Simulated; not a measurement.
# Ir2LiO6Ag3, PBE: a self-consistent calculation at fixed positions

Program: an electronic-structure code (development build), plane waves with its own PAW datasets. The cell is disordered. It was generated, and needn't be a real material.

## Input

Lengths are in Å, energies in eV and positions fractional. Keys for the starting density, mixing and convergence are left out.

```yaml
crystal:
  lattice:
    - [5.475072, 0.800991, -0.168915]
    - [-0.530446, 4.579101, 0.220037]
    - [0.489929, -0.091587, 6.584176]
  atoms:
    - { symbol: Ir, position: [0.517769, 0.237228, 0.77884] }
    - { symbol: Ir, position: [0.505161, 0.417181, 0.242724] }
    - { symbol: Li, position: [0.649281, 0.724323, 0.565511] }
    - { symbol: O, position: [0.286933, 0.476346, 0.549276] }
    - { symbol: O, position: [0.17972, 0.866098, 0.214075] }
    - { symbol: O, position: [0.200117, 0.21513, 0.079267] }
    - { symbol: O, position: [0.809074, 0.803057, 0.865961] }
    - { symbol: O, position: [0.883197, 0.023634, 0.07909] }
    - { symbol: O, position: [0.12305, 0.809384, 0.494592] }
    - { symbol: Ag, position: [0.969876, 0.260529, 0.376538] }
    - { symbol: Ag, position: [0.245541, 0.782012, 0.869754] }
    - { symbol: Ag, position: [0.992201, 0.315485, 0.794366] }
kpoints:
  mp_grid: { grid: [3, 4, 3], shift: [0.0, 0.0, 0.5] }
magnetization:
  spin_polarized: false
scf:
  occupations: { method: fermi_dirac }
  lower_state_search: "off"
hamiltonian:
  pseudopotentials: { kind: paw }
  xc: pbe
basis:
  ecutwfc: 420
```

## Result

- Free energy: -50224.9891 eV per cell, -4185.4158 eV per atom (its zero depends on the PAW datasets)
- Energy extrapolated to zero smearing: -50224.8053 eV per cell
- Valence electrons: 130
- k-points at the start of the run: 19
- Spin: not polarised

Electrons near each atom are the smooth valence density's integral over a sphere (radii in Å: Ir 1.40, Li 1.40, O 0.95, Ag 1.40). The spheres may overlap, only waves up to 11 Å⁻¹ are summed, and the values aren't ionic charges.

| Atom | Electrons |
|---|---|
| Ir 1 | 15.59 |
| Ir 2 | 15.40 |
| Li 3 | 2.67 |
| O 4 | 5.42 |
| O 5 | 5.31 |
| O 6 | 5.42 |
| O 7 | 5.35 |
| O 8 | 5.31 |
| O 9 | 5.34 |
| Ag 10 | 17.98 |
| Ag 11 | 18.04 |
| Ag 12 | 18.11 |

Long-wave Fourier components of the smooth valence density, as its integral over the cell times exp(-iG·r), in electrons:

| h k l | d, Å | Re | Im |
|---|---|---|---|
| 0 0 1 | 6.596 | 9.16 | 12.8 |
| 1 0 0 | 5.529 | 16.1 | -19.0 |
| 0 1 0 | 4.612 | -6.79 | -25.2 |
| 1 0 1 | 4.324 | -0.67 | -3.97 |
| 1 0 -1 | 4.156 | -7.41 | -4.78 |
| 0 1 1 | 3.823 | 5.85 | 9.54 |
| 0 1 -1 | 3.737 | 15.5 | 5.38 |
| 1 1 0 | 3.590 | 25.2 | -5.55 |
| 1 -1 0 | 3.495 | -3.61 | 6.10 |
| 0 0 2 | 3.298 | -22.9 | 27.9 |
| 1 1 1 | 3.215 | -2.92 | -8.80 |
| 1 -1 1 | 3.097 | 0.38 | -28.0 |
| 1 1 -1 | 3.095 | 6.91 | 15.3 |
| 1 -1 -1 | 3.079 | -0.83 | 12.1 |

This state isn't known to be the ground state.
